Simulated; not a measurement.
# AgCrSe2, a composed functional: a self-consistent calculation at fixed positions

Program: an electronic-structure code (development build), plane waves with its own PAW datasets. The cell is a slab in vacuum. It was generated, and needn't be a real material.

## Input

Lengths are in Å, energies in eV and positions fractional. Keys for the starting density, mixing and convergence are left out.

```yaml
crystal:
  lattice:
    - [7.367266, 0.0, 0.0]
    - [0.757282, -3.48206, 0.0]
    - [0.0, 0.0, 14.783559]
  atoms:
    - { symbol: Ag, position: [0.423126, 0.565551, 0.131071] }
    - { symbol: Cr, position: [0.946533, 0.785327, 0.117284] }
    - { symbol: Se, position: [0.737146, 0.382292, 0.15438] }
    - { symbol: Se, position: [0.183281, 0.111468, 0.055658] }
kpoints:
  mp_grid: { grid: [3, 5, 1], shift: [0.0, 0.5, 0.0] }
magnetization:
  spin_polarized: false
scf:
  occupations: { method: fermi_dirac, width: 0.0127 }
  lower_state_search: "off"
hamiltonian:
  pseudopotentials: { kind: paw }
  xc: { exchange: r2scan, correlation: pbe }
basis:
  ecutwfc: 500
```

## Result

- Free energy: -21938.8212 eV per cell, -5484.7053 eV per atom (its zero depends on the PAW datasets)
- Energy extrapolated to zero smearing: -21938.8198 eV per cell
- Valence electrons: 65
- k-points at the start of the run: 8
- Spin: not polarised

Electrons near each atom are the smooth valence density's integral over a sphere (radii in Å: Ag 1.40, Cr 1.40, Se 1.40). The spheres may overlap, only waves up to 11 Å⁻¹ are summed, and the values aren't ionic charges.

| Atom | Electrons |
|---|---|
| Ag 1 | 18.09 |
| Cr 2 | 13.05 |
| Se 3 | 15.30 |
| Se 4 | 15.03 |

Long-wave Fourier components of the smooth valence density, as the integral over the cell of the density times exp(-iG·r), in electrons:

| h k l | d, Å | Re | Im |
|---|---|---|---|
| 0 0 1 | 14.784 | 46.4 | -41.2 |
| 0 0 2 | 7.392 | 5.95 | -53.7 |
| 1 0 0 | 7.199 | 1.43 | -2.65 |
| 1 0 1 | 6.472 | 7.73 | -4.53 |
| 1 0 -1 | 6.472 | -1.06 | -8.81 |
| 1 0 2 | 5.157 | 7.98 | -13.1 |
| 1 0 -2 | 5.157 | 5.80 | -14.4 |
| 0 0 3 | 4.928 | -26.1 | -34.4 |
| 1 0 3 | 4.066 | -0.79 | -19.2 |
| 1 0 -3 | 4.066 | 16.5 | -10.6 |
| 0 0 4 | 3.696 | -31.5 | -3.67 |
| 2 0 0 | 3.599 | -4.01 | 7.05 |
| 2 0 1 | 3.497 | 5.07 | 4.36 |
| 2 0 -1 | 3.497 | -10.9 | 1.69 |

This state isn't known to be the ground state. Spin polarisation was switched off, and a magnetic state may lie much lower.
